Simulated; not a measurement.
# Sb2I2, PBE: a self-consistent calculation at fixed positions

Program: an electronic-structure code (development build), plane waves with its own PAW datasets. The cell is a known structure type with other elements put in, then strained and with its atoms displaced. It was generated, and needn't be a real material.

## Input

Lengths are in Å, energies in eV and positions fractional. Keys for the starting density, mixing and convergence are left out.

```yaml
crystal:
  lattice:
    - [4.661441, -0.073844, 0.032858]
    - [2.435104, -6.185317, 0.016249]
    - [-0.037675, -0.000146, -5.12207]
  atoms:
    - { symbol: Sb, position: [0.384798, 0.22657, 0.747183] }
    - { symbol: Sb, position: [0.579876, 0.818584, 0.277105] }
    - { symbol: I, position: [0.120704, 0.728045, 0.733901] }
    - { symbol: I, position: [0.815233, 0.24869, 0.246383] }
kpoints:
  mp_grid: { grid: [4, 3, 4], shift: [0.5, 0.5, 0.5] }
magnetization:
  spin_polarized: false
scf:
  occupations: { method: gaussian, width: 0.0181 }
  lower_state_search: "off"
hamiltonian:
  pseudopotentials: { kind: paw }
  xc: pbe
basis:
  ecutwfc: 420
```

## Result

- Free energy: -27993.3142 eV per cell, -6998.3285 eV per atom (its zero depends on the PAW datasets)
- Energy extrapolated to zero smearing: -27993.3136 eV per cell
- Valence electrons: 64
- k-points at the start of the run: 24
- Spin: not polarised

Electrons near each atom are the smooth valence density's integral over a sphere (radii in Å: Sb 1.40, I 1.40). The spheres may overlap, only waves up to 11 Å⁻¹ are summed, and the values aren't ionic charges.

| Atom | Electrons |
|---|---|
| Sb 1 | 12.80 |
| Sb 2 | 12.79 |
| I 3 | 14.99 |
| I 4 | 14.97 |

Long-wave Fourier components of the smooth valence density, as its integral over the cell times exp(-iG·r), in electrons:

| h k l | d, Å | Re | Im |
|---|---|---|---|
| 0 1 0 | 6.146 | 5.36 | -1.17 |
| 0 0 1 | 5.122 | -3.34 | 0.10 |
| 1 1 0 | 4.405 | 1.81 | 6.00 |
| 1 0 0 | 4.310 | -3.70 | 0.94 |
| 0 1 1 | 3.935 | -4.92 | -7.52 |
| 0 1 -1 | 3.934 | 3.67 | 1.64 |
| 1 1 -1 | 3.362 | 26.0 | 3.36 |
| 1 0 -1 | 3.320 | -27.4 | -4.30 |
| 1 1 1 | 3.318 | -23.8 | -3.62 |
| 1 0 1 | 3.276 | 28.9 | 4.92 |
| 1 2 0 | 3.128 | -6.66 | -5.98 |
| 0 2 0 | 3.073 | -34.6 | 1.20 |
| 1 -1 0 | 3.028 | -11.8 | -0.84 |
| 1 2 -1 | 2.681 | 27.4 | 2.54 |

This state isn't known to be the ground state.
